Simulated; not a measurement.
# Be2F2Br2, PBE: a self-consistent calculation at fixed positions

Program: an electronic-structure code (development build), plane waves with its own PAW datasets. The cell is a known structure type with other elements put in, at an estimated volume. It was generated, and needn't be a real material.

## Input

Lengths are in Å, energies in eV and positions fractional. Keys for the starting density, mixing and convergence are left out.

```yaml
crystal:
  lattice:
    - [3.679393, 0.0, 0.0]
    - [0.0, 3.679393, 0.0]
    - [0.0, 0.0, 6.478815]
  atoms:
    - { symbol: Be, position: [0.0, 0.5, 0.2] }
    - { symbol: Be, position: [0.5, 0.0, 0.8] }
    - { symbol: F, position: [0.0, 0.0, 0.0] }
    - { symbol: F, position: [0.5, 0.5, 0.0] }
    - { symbol: Br, position: [0.0, 0.5, 0.65] }
    - { symbol: Br, position: [0.5, 0.0, 0.35] }
kpoints:
  mp_grid: { grid: [5, 5, 3], shift: [0.5, 0.5, 0.5] }
magnetization:
  spin_polarized: false
scf:
  occupations: { method: fermi_dirac }
  lower_state_search: "off"
hamiltonian:
  pseudopotentials: { kind: paw }
  xc: pbe
basis:
  ecutwfc: 420
```

## Result

- Free energy: -7368.4086 eV per cell, -1228.0681 eV per atom (its zero depends on the PAW datasets)
- Energy extrapolated to zero smearing: -7368.4086 eV per cell
- Valence electrons: 32
- k-points at the start of the run: 12
- Spin: not polarised

Electrons near each atom are the smooth valence density's integral over a sphere (radii in Å: Be 1.31, F 0.96, Br 1.40). The spheres may overlap, only waves up to 11 Å⁻¹ are summed, and the values aren't ionic charges.

| Atom | Electrons |
|---|---|
| Be 1 | 1.01 |
| Be 2 | 1.01 |
| F 3 | 6.65 |
| F 4 | 6.65 |
| Br 5 | 6.08 |
| Br 6 | 6.08 |

Long-wave Fourier components of the smooth valence density, as its integral over the cell times exp(-iG·r), in electrons:

| h k l | d, Å | Re | Im |
|---|---|---|---|
| 0 0 1 | 6.479 | 7.36 | 0.00 |
| 0 0 2 | 3.239 | 8.70 | 0.00 |
| 0 1 1 | 3.199 | 0.00 | -4.48 |
| 0 1 -1 | 3.199 | 0.00 | 4.48 |
| 1 0 1 | 3.199 | 0.00 | 4.48 |
| 1 0 -1 | 3.199 | 0.00 | -4.48 |
| 1 1 0 | 2.602 | 5.64 | 0.00 |
| 1 -1 0 | 2.602 | 5.64 | 0.00 |
| 0 1 2 | 2.431 | 0.00 | 3.35 |
| 0 1 -2 | 2.431 | 0.00 | -3.35 |
| 1 0 2 | 2.431 | 0.00 | -3.35 |
| 1 0 -2 | 2.431 | 0.00 | 3.35 |
| 1 1 1 | 2.414 | 11.5 | 0.00 |
| 1 1 -1 | 2.414 | 11.5 | 0.00 |

This state isn't known to be the ground state.
